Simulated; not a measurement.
# Se4Cu2Al2, PBE with spin-orbit coupling: a self-consistent calculation at fixed positions

Program: an electronic-structure code (development build), plane waves with its own PAW datasets. The cell is strained, with displaced atoms. It was generated, and needn't be a real material.

## Input

Lengths are in Å, energies in eV and positions fractional. Keys for the starting density, mixing and convergence are left out.

```yaml
crystal:
  lattice:
    - [-0.010207, 5.623092, -0.173939]
    - [5.574349, -0.010207, 0.124184]
    - [2.661336, 2.97555, -5.431884]
  atoms:
    - { symbol: Se, position: [0.326165, 0.366174, 0.771501] }
    - { symbol: Se, position: [0.589046, 0.148276, 0.250172] }
    - { symbol: Se, position: [0.870262, 0.888311, 0.743057] }
    - { symbol: Se, position: [0.150583, 0.628001, 0.245948] }
    - { symbol: Cu, position: [0.020661, 0.981476, 0.015034], spin: 1, spin_axis: [0.39479, 0.44141, -0.80579] }
    - { symbol: Cu, position: [0.737965, 0.204412, 0.487972], spin: 1, spin_axis: [0.39479, 0.44141, -0.80579] }
    - { symbol: Al, position: [0.507334, 0.496089, 0.997033] }
    - { symbol: Al, position: [0.22601, 0.757981, 0.510747] }
kpoints:
  mp_grid: { grid: [4, 4, 4], shift: [0.5, 0.5, 0.5] }
magnetization:
  noncollinear: true
  spin_orbit: true
scf:
  occupations: { method: fermi_dirac }
hamiltonian:
  pseudopotentials: { kind: paw_fr }
  xc: pbe
basis:
  ecutwfc: 420
```

## Result

- Free energy: -36206.9605 eV per cell, -4525.8701 eV per atom (its zero depends on the PAW datasets)
- Energy extrapolated to zero smearing: -36206.9605 eV per cell
- Valence electrons: 108
- k-points at the start of the run: 64
- Spin: spinor wavefunctions, with every site's spin moment under 0.01 μB

Electrons near each atom are the smooth valence density's integral over a sphere (radii in Å: Se 1.40, Cu 1.40, Al 1.40). The spheres may overlap, only waves up to 11 Å⁻¹ are summed, and the values aren't ionic charges.

| Atom | Electrons |
|---|---|
| Se 1 | 15.24 |
| Se 2 | 15.36 |
| Se 3 | 15.32 |
| Se 4 | 15.29 |
| Cu 5 | 18.67 |
| Cu 6 | 18.61 |
| Al 7 | 2.44 |
| Al 8 | 2.42 |

Long-wave Fourier components of the smooth valence density, as the integral over the cell of the density times exp(-iG·r), in electrons:

| h k l | d, Å | Re | Im |
|---|---|---|---|
| 0 0 1 | 5.395 | 1.59 | -2.96 |
| 1 0 1 | 5.112 | 14.8 | -14.7 |
| 0 1 0 | 5.042 | 20.3 | -15.4 |
| 0 1 1 | 4.862 | 7.50 | 15.9 |
| 1 0 0 | 4.859 | 13.8 | 7.27 |
| 1 -1 0 | 3.958 | 0.42 | 0.91 |
| 1 1 1 | 3.951 | 1.55 | -12.3 |
| 1 -1 1 | 3.312 | 24.7 | 38.3 |
| 1 1 2 | 3.206 | 29.8 | -41.0 |
| 1 1 0 | 3.170 | 27.8 | 49.4 |
| 1 0 2 | 3.118 | 13.4 | 11.5 |
| 0 1 -1 | 3.085 | 9.22 | 13.6 |
| 1 -1 -1 | 3.082 | 36.8 | -48.9 |
| 0 1 2 | 2.962 | 23.2 | -14.4 |

This state isn't known to be the ground state.
